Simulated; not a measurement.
# Cd4Tl4Sb8Tm4Rh4, PBE: a self-consistent calculation at fixed positions

Program: an electronic-structure code (development build), plane waves with its own PAW datasets. The cell is a stack of two films. It was generated, and needn't be a real material.

## Input

Lengths are in Å, energies in eV and positions fractional. Keys for the starting density, mixing and convergence are left out.

```yaml
crystal:
  lattice:
    - [7.813394, -0.024446, 0.084453]
    - [0.014181, -4.817402, 0.057309]
    - [0.170951, -0.199981, 16.949454]
  atoms:
    - { symbol: Cd, position: [0.483084, 0.001222, 0.508771] }
    - { symbol: Cd, position: [0.982677, 0.486246, 0.406633] }
    - { symbol: Cd, position: [0.14726, 0.993907, 0.232764] }
    - { symbol: Cd, position: [0.657298, 0.48944, 0.131385] }
    - { symbol: Tl, position: [0.750844, 0.989322, 0.317005] }
    - { symbol: Tl, position: [0.24763, 0.491274, 0.048201] }
    - { symbol: Tl, position: [0.888329, 0.989667, 0.041887] }
    - { symbol: Tl, position: [0.401592, 0.495508, 0.322075] }
    - { symbol: Sb, position: [0.172197, 0.996094, 0.427758] }
    - { symbol: Sb, position: [0.666229, 0.494054, 0.486672] }
    - { symbol: Sb, position: [0.478455, 0.997954, 0.150049] }
    - { symbol: Sb, position: [0.97038, 0.495047, 0.211942] }
    - { symbol: Tm, position: [0.281282, 0.518194, 0.827354] }
    - { symbol: Tm, position: [0.786518, 0.020529, 0.620895] }
    - { symbol: Tm, position: [0.380037, 0.524523, 0.632087] }
    - { symbol: Tm, position: [0.889583, 0.015536, 0.819021] }
    - { symbol: Rh, position: [0.995237, 0.524568, 0.946927] }
    - { symbol: Rh, position: [0.501915, 0.028293, 0.901146] }
    - { symbol: Rh, position: [0.668491, 0.520356, 0.745513] }
    - { symbol: Rh, position: [0.167672, 0.019451, 0.7051] }
    - { symbol: Sb, position: [0.67363, 0.533157, 0.900631] }
    - { symbol: Sb, position: [0.172733, 0.017758, 0.946119] }
    - { symbol: Sb, position: [0.98616, 0.527736, 0.70145] }
    - { symbol: Sb, position: [0.492145, 0.020071, 0.749425] }
kpoints:
  mp_grid: { grid: [3, 4, 1], shift: [0.5, 0.5, 0.5] }
magnetization:
  spin_polarized: false
scf:
  occupations: { method: fermi_dirac, width: 0.1442 }
  lower_state_search: "off"
hamiltonian:
  pseudopotentials: { kind: paw }
  xc: pbe
basis:
  ecutwfc: 420
```

## Result

- Free energy: -207935.3509 eV per cell, -8663.9730 eV per atom (its zero depends on the PAW datasets)
- Energy extrapolated to zero smearing: -207933.8549 eV per cell
- Valence electrons: 412
- k-points at the start of the run: 6
- Spin: not polarised

Electrons near each atom are the smooth valence density's integral over a sphere (radii in Å: Cd 1.40, Tl 1.40, Sb 1.40, Tm 1.40, Rh 1.40). The spheres may overlap, only waves up to 11 Å⁻¹ are summed, and the values aren't ionic charges.

| Atom | Electrons |
|---|---|
| Cd 1 | 18.83 |
| Cd 2 | 18.72 |
| Cd 3 | 18.74 |
| Cd 4 | 18.73 |
| Tl 5 | 11.19 |
| Tl 6 | 11.32 |
| Tl 7 | 11.33 |
| Tl 8 | 11.18 |
| Sb 9 | 13.09 |
| Sb 10 | 13.16 |
| Sb 11 | 13.06 |
| Sb 12 | 13.11 |
| Tm 13 | 20.87 |
| Tm 14 | 20.81 |
| Tm 15 | 20.83 |
| Tm 16 | 20.89 |
| Rh 17 | 16.30 |
| Rh 18 | 16.25 |
| Rh 19 | 16.36 |
| Rh 20 | 16.22 |
| Sb 21 | 13.19 |
| Sb 22 | 13.31 |
| Sb 23 | 13.29 |
| Sb 24 | 13.32 |

Long-wave Fourier components of the smooth valence density, as its integral over the cell times exp(-iG·r), in electrons:

| h k l | d, Å | Re | Im |
|---|---|---|---|
| 0 0 1 | 16.943 | 11.3 | 55.2 |
| 0 0 2 | 8.472 | -32.3 | 12.2 |
| 1 0 0 | 7.812 | 1.72 | 2.03 |
| 1 0 1 | 7.151 | 11.0 | -21.2 |
| 1 0 -1 | 7.039 | 19.3 | 11.4 |
| 1 0 2 | 5.803 | 2.39 | 31.5 |
| 1 0 -2 | 5.684 | -24.1 | -19.9 |
| 0 0 3 | 5.648 | -15.5 | -4.64 |
| 0 1 0 | 4.816 | 0.41 | 0.33 |
| 0 1 1 | 4.662 | -11.0 | 5.47 |
| 1 0 3 | 4.623 | 46.0 | -23.5 |
| 0 1 -1 | 4.604 | -6.30 | -2.68 |
| 1 0 -3 | 4.532 | 33.7 | -10.4 |
| 0 0 4 | 4.236 | -13.3 | 42.1 |

This state isn't known to be the ground state.
